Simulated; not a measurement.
# I2H2O2, a composed functional: a self-consistent calculation at fixed positions

Program: an electronic-structure code (development build), plane waves with its own PAW datasets. The cell is a known structure type with other elements put in, at an estimated volume, with no exact symmetry. It was generated, and needn't be a real material.

## Input

Lengths are in Å, energies in eV and positions fractional. Keys for the starting density, mixing and convergence are left out.

```yaml
crystal:
  lattice:
    - [3.63363269, 0.00899955, 0.03071342]
    - [0.00899955, 3.61582088, -0.03894591]
    - [0.07047819, -0.08936888, 8.3235278]
  atoms:
    - { symbol: I, position: [0.212097, 0.206374, 0.63554] }
    - { symbol: I, position: [0.757192, 0.725123, 0.33373] }
    - { symbol: H, position: [0.259718, 0.287132, 0.237278] }
    - { symbol: H, position: [0.796109, 0.735236, 0.782907] }
    - { symbol: O, position: [0.792333, 0.267787, 0.973087] }
    - { symbol: O, position: [0.283295, 0.733027, 0.007696] }
kpoints:
  mp_grid: { grid: [5, 5, 2], shift: [0.5, 0.0, 0.0] }
magnetization:
  spin_polarized: false
scf:
  occupations: { method: cold, width: 0.0334 }
  lower_state_search: "off"
hamiltonian:
  pseudopotentials: { kind: paw }
  xc: { exchange: r2scan, correlation: pbesol }
basis:
  ecutwfc: 500
```

## Result

- Free energy: -16230.3089 eV per cell, -2705.0515 eV per atom (its zero depends on the PAW datasets)
- Energy extrapolated to zero smearing: -16230.3088 eV per cell
- Valence electrons: 48
- k-points at the start of the run: 26
- Spin: not polarised

Electrons near each atom are the smooth valence density's integral over a sphere (radii in Å: I 1.40, H 0.66, O 0.95). The spheres may overlap, only waves up to 11 Å⁻¹ are summed, and the values aren't ionic charges.

| Atom | Electrons |
|---|---|
| I 1 | 14.89 |
| I 2 | 14.87 |
| H 3 | 0.38 |
| H 4 | 0.34 |
| O 5 | 5.12 |
| O 6 | 5.11 |

Long-wave Fourier components of the smooth valence density, as its integral over the cell times exp(-iG·r), in electrons:

| h k l | d, Å | Re | Im |
|---|---|---|---|
| 0 0 1 | 8.321 | -6.34 | -1.08 |
| 0 0 2 | 4.161 | 0.74 | -0.20 |
| 1 0 0 | 3.633 | 3.68 | 0.18 |
| 0 1 0 | 3.615 | 0.08 | 0.23 |
| 1 0 1 | 3.351 | 13.7 | 3.39 |
| 0 1 -1 | 3.342 | -19.3 | -2.11 |
| 1 0 -1 | 3.309 | -16.9 | -0.52 |
| 0 1 1 | 3.290 | 14.9 | 5.35 |
| 0 0 3 | 2.774 | 24.2 | 6.57 |
| 1 0 2 | 2.760 | -19.3 | -4.94 |
| 0 1 -2 | 2.759 | 15.1 | 0.79 |
| 1 0 -2 | 2.714 | 18.2 | -2.17 |
| 0 1 2 | 2.700 | -15.4 | -6.88 |
| 1 1 0 | 2.569 | -9.59 | -6.76 |

This state isn't known to be the ground state.
